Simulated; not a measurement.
# Si8Hf4, a composed functional: a self-consistent calculation at fixed positions

Program: an electronic-structure code (development build), plane waves with its own PAW datasets. The cell is a slab in vacuum. It was generated, and needn't be a real material.

## Input

Lengths are in Å, energies in eV and positions fractional. Keys for the starting density, mixing and convergence are left out.

```yaml
crystal:
  lattice:
    - [7.741603, 0.0, 0.0]
    - [0.002275, 3.752093, 0.0]
    - [0.0, 0.0, 24.05919199]
  atoms:
    - { symbol: Si, position: [0.028645, 0.774262, 0.45574973] }
    - { symbol: Si, position: [0.926334, 0.74928, 0.60863265] }
    - { symbol: Si, position: [0.828986, 0.243262, 0.4410684] }
    - { symbol: Si, position: [0.687854, 0.246754, 0.59655332] }
    - { symbol: Hf, position: [0.792604, 0.761884, 0.35329532] }
    - { symbol: Hf, position: [0.666471, 0.723063, 0.5125237] }
    - { symbol: Hf, position: [0.186767, 0.244184, 0.38412129] }
    - { symbol: Hf, position: [0.06928, 0.240985, 0.53765837] }
    - { symbol: Si, position: [0.446366, 0.747055, 0.4150394] }
    - { symbol: Si, position: [0.317093, 0.698756, 0.5694401] }
    - { symbol: Si, position: [0.389795, 0.247681, 0.49176431] }
    - { symbol: Si, position: [0.251649, 0.253083, 0.64670468] }
kpoints:
  mp_grid: { grid: [3, 5, 1], shift: [0.0, 0.0, 0.0] }
magnetization:
  spin_polarized: false
scf:
  occupations: { method: fermi_dirac }
  lower_state_search: "off"
hamiltonian:
  pseudopotentials: { kind: paw }
  xc: { exchange: rpbe, correlation: pbe }
efield:
  axis: 3
  dipole_correction: true
basis:
  ecutwfc: 420
```

## Result

- Free energy: -68043.0542 eV per cell, -5670.2545 eV per atom (its zero depends on the PAW datasets)
- Energy extrapolated to zero smearing: -68042.8948 eV per cell
- Valence electrons: 136
- k-points at the start of the run: 8
- Spin: not polarised

Electrons near each atom are the smooth valence density's integral over a sphere (radii in Å: Si 1.40, Hf 1.40). The spheres may overlap, only waves up to 11 Å⁻¹ are summed, and the values aren't ionic charges.

| Atom | Electrons |
|---|---|
| Si 1 | 3.53 |
| Si 2 | 3.11 |
| Si 3 | 3.47 |
| Si 4 | 3.07 |
| Hf 5 | 23.64 |
| Hf 6 | 23.92 |
| Hf 7 | 23.74 |
| Hf 8 | 24.07 |
| Si 9 | 3.17 |
| Si 10 | 3.26 |
| Si 11 | 3.31 |
| Si 12 | 2.80 |

Long-wave Fourier components of the smooth valence density, as its integral over the cell times exp(-iG·r), in electrons:

| h k l | d, Å | Re | Im |
|---|---|---|---|
| 0 0 1 | 24.059 | -113 | -24.8 |
| 0 0 2 | 12.030 | 58.3 | 28.5 |
| 0 0 3 | 8.020 | -7.99 | -6.09 |
| 1 0 0 | 7.742 | 25.0 | 9.04 |
| 1 0 1 | 7.370 | -13.5 | -12.7 |
| 1 0 -1 | 7.370 | -25.1 | -0.07 |
| 1 0 2 | 6.510 | 2.80 | 8.39 |
| 1 0 -2 | 6.510 | 9.04 | -4.24 |
| 0 0 4 | 6.015 | -11.7 | -28.3 |
| 1 0 3 | 5.570 | -0.01 | -1.92 |
| 1 0 -3 | 5.570 | 13.6 | -4.48 |
| 0 0 5 | 4.812 | -0.28 | 53.2 |
| 1 0 4 | 4.750 | 1.52 | 0.53 |
| 1 0 -4 | 4.750 | -26.2 | 24.7 |

This state isn't known to be the ground state.
